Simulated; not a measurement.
# HoAg2In, r2SCAN +U: a self-consistent calculation at fixed positions

Program: an electronic-structure code (development build), plane waves with its own PAW datasets. The cell is a known structure type with other elements put in, then strained and with its atoms displaced. It was generated, and needn't be a real material.

## Input

Lengths are in Å, energies in eV and positions fractional. Keys for the starting density, mixing and convergence are left out.

```yaml
crystal:
  lattice:
    - [0.002984, 3.313938, 3.34098]
    - [3.386734, -0.003244, 3.347208]
    - [3.408283, 3.341714, -0.024793]
  atoms:
    - { symbol: Ho, position: [0.950546, 0.028093, 0.941171] }
    - { symbol: Ag, position: [0.244874, 0.218467, 0.271878] }
    - { symbol: Ag, position: [0.781798, 0.711395, 0.721042] }
    - { symbol: In, position: [0.459464, 0.498288, 0.530551] }
kpoints:
  mp_grid: { grid: [5, 5, 5], shift: [0.0, 0.0, 0.0] }
magnetization:
  spin_polarized: false
scf:
  occupations: { method: fermi_dirac, width: 0.0416 }
  lower_state_search: standard
hamiltonian:
  pseudopotentials: { kind: paw }
  xc: r2scan
  hubbard:
    projectors: all-electron-ortho-atomic
    sites: [{ species: In, l: d, u_eff: 5.27 }]
basis:
  ecutwfc: 500
```

## Result

- Free energy: -32147.6777 eV per cell, -8036.9194 eV per atom (its zero depends on the PAW datasets)
- Energy extrapolated to zero smearing: -32147.6104 eV per cell
- Valence electrons: 72
- k-points at the start of the run: 63
- Spin: not polarised

Electrons near each atom are the smooth valence density's integral over a sphere (radii in Å: Ho 1.40, Ag 1.40, In 1.40). The spheres may overlap, only waves up to 11 Å⁻¹ are summed, and the values aren't ionic charges.

| Atom | Electrons |
|---|---|
| Ho 1 | 19.14 |
| Ag 2 | 18.30 |
| Ag 3 | 18.32 |
| In 4 | 11.68 |

Eigenvalues of the Hubbard occupation matrices (for one spin):

- In 4 4d: 1.00 1.00 1.00 1.00 1.00

Long-wave Fourier components of the smooth valence density, as its integral over the cell times exp(-iG·r), in electrons:

| h k l | d, Å | Re | Im |
|---|---|---|---|
| 0 0 1 | 3.909 | 0.94 | 7.38 |
| 0 1 0 | 3.876 | 5.65 | -3.03 |
| 1 1 1 | 3.870 | 6.51 | 7.24 |
| 1 0 0 | 3.866 | 9.48 | 2.22 |
| 0 1 1 | 3.396 | -3.56 | -5.19 |
| 1 1 0 | 3.356 | -4.43 | 0.43 |
| 1 0 1 | 3.329 | -7.55 | 11.3 |
| 1 0 -1 | 2.394 | 36.5 | -0.21 |
| 1 1 2 | 2.386 | 32.9 | 11.5 |
| 1 2 1 | 2.381 | 35.6 | 11.7 |
| 0 1 -1 | 2.375 | 35.3 | -0.61 |
| 1 -1 0 | 2.369 | 34.9 | 0.57 |
| 2 1 1 | 2.353 | 33.4 | 11.5 |
| 0 1 2 | 2.051 | 9.21 | 8.48 |

This state isn't known to be the ground state.
